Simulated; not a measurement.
# RuNaO2, LDA: a self-consistent calculation at fixed positions

Program: an electronic-structure code (development build), plane waves with its own PAW datasets. The cell is strained, with displaced atoms. It was generated, and needn't be a real material.

## Input

Lengths are in Å, energies in eV and positions fractional. Keys for the starting density, mixing and convergence are left out.

```yaml
crystal:
  lattice:
    - [1.578889, 2.493805, -0.072755]
    - [-1.532323, 2.46692, -0.147998]
    - [0.121524, -1.885709, 5.662129]
  atoms:
    - { symbol: Ru, position: [0.501254, 0.49801, 0.504349] }
    - { symbol: Na, position: [0.000467, 0.990893, 0.996273] }
    - { symbol: O, position: [0.231213, 0.25254, 0.702591] }
    - { symbol: O, position: [0.749626, 0.73064, 0.291197] }
kpoints:
  mp_grid: { grid: [7, 7, 3], shift: [0.5, 0.0, 0.0] }
magnetization:
  spin_polarized: false
scf:
  occupations: { method: fermi_dirac }
  lower_state_search: "off"
hamiltonian:
  pseudopotentials: { kind: paw }
  xc: lda
basis:
  ecutwfc: 420
```

## Result

- Free energy: -8334.8758 eV per cell, -2083.7190 eV per atom (its zero depends on the PAW datasets)
- Energy extrapolated to zero smearing: -8334.8285 eV per cell
- Valence electrons: 37
- k-points at the start of the run: 74
- Spin: not polarised

Electrons near each atom are the smooth valence density's integral over a sphere (radii in Å: Ru 1.40, Na 1.40, O 0.95). The spheres may overlap, only waves up to 11 Å⁻¹ are summed, and the values aren't ionic charges.

| Atom | Electrons |
|---|---|
| Ru 1 | 15.55 |
| Na 2 | 8.52 |
| O 3 | 5.70 |
| O 4 | 5.66 |

Long-wave Fourier components of the smooth valence density, as the integral over the cell of the density times exp(-iG·r), in electrons:

| h k l | d, Å | Re | Im |
|---|---|---|---|
| 0 0 1 | 5.567 | -8.56 | 0.48 |
| 0 0 2 | 2.784 | 8.09 | -0.47 |
| 1 0 0 | 2.623 | -1.65 | 0.08 |
| 0 1 -1 | 2.553 | 6.93 | 0.29 |
| 0 1 0 | 2.542 | -2.51 | 0.23 |
| 1 0 -1 | 2.535 | 6.63 | -0.32 |
| 1 1 -1 | 2.478 | 0.40 | 0.14 |
| 1 1 0 | 2.317 | 6.00 | -0.46 |
| 1 0 1 | 2.238 | 19.1 | 0.39 |
| 1 1 -2 | 2.214 | 18.3 | 0.88 |
| 0 1 -2 | 2.148 | 2.84 | -0.33 |
| 0 1 1 | 2.129 | 18.2 | 0.80 |
| 1 0 -2 | 2.083 | 2.17 | -0.50 |
| 1 1 1 | 1.910 | 1.16 | 0.70 |

This state isn't known to be the ground state.
